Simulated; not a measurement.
# Li4Mn2Si2O8, PBEsol: a self-consistent calculation at fixed positions

Program: an electronic-structure code (development build), plane waves with its own PAW datasets. The cell is a slab in vacuum. It was generated, and needn't be a real material.

## Input

Lengths are in Å, energies in eV and positions fractional. Keys for the starting density, mixing and convergence are left out.

```yaml
crystal:
  lattice:
    - [6.266739, 0.0, 0.0]
    - [-0.096134, 5.296125, 0.0]
    - [0.0, 0.0, 17.681048]
  atoms:
    - { symbol: Li, position: [0.730347, 0.811235, 0.188174] }
    - { symbol: Li, position: [0.734337, 0.166814, 0.051789] }
    - { symbol: Li, position: [0.223805, 0.828121, 0.194437] }
    - { symbol: Li, position: [0.256374, 0.163286, 0.053335] }
    - { symbol: Mn, position: [0.493377, 0.319457, 0.195424], spin: 4.5 }
    - { symbol: Mn, position: [0.994324, 0.684082, 0.052801], spin: 4.5 }
    - { symbol: Si, position: [0.987738, 0.319332, 0.194081] }
    - { symbol: Si, position: [0.484002, 0.695373, 0.044108] }
    - { symbol: O, position: [0.505122, 0.677573, 0.231395] }
    - { symbol: O, position: [0.020355, 0.288565, 0.097421] }
    - { symbol: O, position: [0.499336, 0.408044, 0.072859] }
    - { symbol: O, position: [0.969708, 0.62781, 0.216203] }
    - { symbol: O, position: [0.764983, 0.16346, 0.222498] }
    - { symbol: O, position: [0.708156, 0.798612, 0.074014] }
    - { symbol: O, position: [0.177799, 0.160299, 0.223149] }
    - { symbol: O, position: [0.278854, 0.802274, 0.072836] }
kpoints:
  mp_grid: { grid: [3, 4, 1], shift: [0.0, 0.5, 0.0] }
magnetization:
  spin_polarized: true
scf:
  occupations: { method: fermi_dirac }
hamiltonian:
  pseudopotentials: { kind: paw }
  xc: pbesol
basis:
  ecutwfc: 420
```

## Result

- Free energy: -14285.7973 eV per cell, -892.8623 eV per atom (its zero depends on the PAW datasets)
- Energy extrapolated to zero smearing: -14285.7592 eV per cell
- Valence electrons: 98
- k-points at the start of the run: 6
- Spin: collinear
- Total spin moment of the cell: about 8.0 μB

Electrons near each atom are the smooth valence density's integral over a sphere (radii in Å: Li 1.40, Mn 1.40, Si 1.40, O 0.95). The spheres may overlap, only waves up to 11 Å⁻¹ are summed, and the values aren't ionic charges. The spin moments are the program's own, from other spheres that don't overlap.

| Atom | Electrons | Spin moment, μB |
|---|---|---|
| Li 1 | 4.26 | 0.00 |
| Li 2 | 3.13 | 0.00 |
| Li 3 | 3.57 | 0.00 |
| Li 4 | 3.61 | 0.00 |
| Mn 5 | 14.21 | 3.30 |
| Mn 6 | 14.32 | 3.64 |
| Si 7 | 6.78 | 0.00 |
| Si 8 | 7.07 | -0.03 |
| O 9 | 5.49 | -0.13 |
| O 10 | 5.74 | 0.07 |
| O 11 | 5.80 | -0.01 |
| O 12 | 5.71 | 0.05 |
| O 13 | 5.73 | 0.01 |
| O 14 | 5.86 | -0.02 |
| O 15 | 5.82 | 0.02 |
| O 16 | 5.94 | -0.02 |

Long-wave Fourier components of the smooth valence density, as its integral over the cell times exp(-iG·r), in electrons:

| h k l | d, Å | Re | Im |
|---|---|---|---|
| 0 0 1 | 17.681 | 56.3 | -65.8 |
| 0 0 2 | 8.841 | -8.95 | -55.8 |
| 1 0 0 | 6.266 | 0.12 | 0.83 |
| 1 0 1 | 5.906 | 5.39 | 3.60 |
| 1 0 -1 | 5.906 | 3.25 | -4.01 |
| 0 0 3 | 5.894 | -15.5 | -9.30 |
| 0 1 0 | 5.296 | -11.2 | 2.39 |
| 1 0 2 | 5.112 | 10.3 | -2.32 |
| 1 0 -2 | 5.112 | 10.2 | -0.60 |
| 0 1 1 | 5.073 | -13.0 | 15.5 |
| 0 1 -1 | 5.073 | -1.33 | 1.43 |
| 0 1 2 | 4.543 | 0.26 | 24.4 |
| 0 1 -2 | 4.543 | -0.76 | 10.5 |
| 0 0 4 | 4.420 | 16.2 | -5.48 |

This state isn't known to be the ground state.
